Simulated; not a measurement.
# Be2O2, PBE: a self-consistent calculation at fixed positions

Program: an electronic-structure code (development build), plane waves with its own PAW datasets. The cell matches entry 9014120 of the Crystallography Open Database, at 1.047 times its volume per atom.

## Input

Lengths are in Å, energies in eV and positions fractional. Keys for the starting density, mixing and convergence are left out.

```yaml
crystal:
  lattice:
    - [2.739869, 0.0, 0.0]
    - [-1.369935, 2.3728, 0.0]
    - [0.0, 0.0, 4.44504]
  atoms:
    - { symbol: Be, position: [0.33333, 0.66667, 0.0] }
    - { symbol: Be, position: [0.66666, 0.33333, 0.5] }
    - { symbol: O, position: [0.33333, 0.66667, 0.3781] }
    - { symbol: O, position: [0.66666, 0.33333, 0.8781] }
kpoints:
  mp_grid: { grid: [7, 7, 4], shift: [0.0, 0.0, 0.0] }
magnetization:
  spin_polarized: false
scf:
  occupations: { method: fermi_dirac }
  lower_state_search: "off"
hamiltonian:
  pseudopotentials: { kind: paw }
  xc: pbe
basis:
  ecutwfc: 420
```

## Result

- Free energy: -1326.3921 eV per cell, -331.5980 eV per atom (its zero depends on the PAW datasets)
- Energy extrapolated to zero smearing: -1326.3921 eV per cell
- Valence electrons: 16
- k-points at the start of the run: 24
- Spin: not polarised

Electrons near each atom are the smooth valence density's integral over a sphere (radii in Å: Be 1.31, O 0.95). The spheres may overlap, only waves up to 11 Å⁻¹ are summed, and the values aren't ionic charges.

| Atom | Electrons |
|---|---|
| Be 1 | 4.08 |
| Be 2 | 4.08 |
| O 3 | 5.90 |
| O 4 | 5.90 |

Long-wave Fourier components of the smooth valence density, as its integral over the cell times exp(-iG·r), in electrons:

| h k l | d, Å | Re | Im |
|---|---|---|---|
| 1 -1 0 | 2.373 | -4.05 | 0.00 |
| 0 1 0 | 2.373 | -4.05 | 0.00 |
| 1 0 0 | 2.373 | -4.05 | 0.00 |
| 0 0 2 | 2.223 | 0.65 | 7.07 |
| 1 -1 1 | 2.093 | 3.94 | -3.85 |
| 1 -1 -1 | 2.093 | -3.94 | -3.85 |
| 0 1 1 | 2.093 | 3.94 | -3.85 |
| 0 1 -1 | 2.093 | -3.94 | -3.85 |
| 1 0 1 | 2.093 | -3.94 | 3.85 |
| 1 0 -1 | 2.093 | 3.94 | 3.85 |
| 1 -1 2 | 1.622 | -0.09 | -2.13 |
| 1 -1 -2 | 1.622 | -0.09 | 2.13 |
| 0 1 2 | 1.622 | -0.09 | -2.13 |
| 0 1 -2 | 1.622 | -0.09 | 2.13 |

This state isn't known to be the ground state.
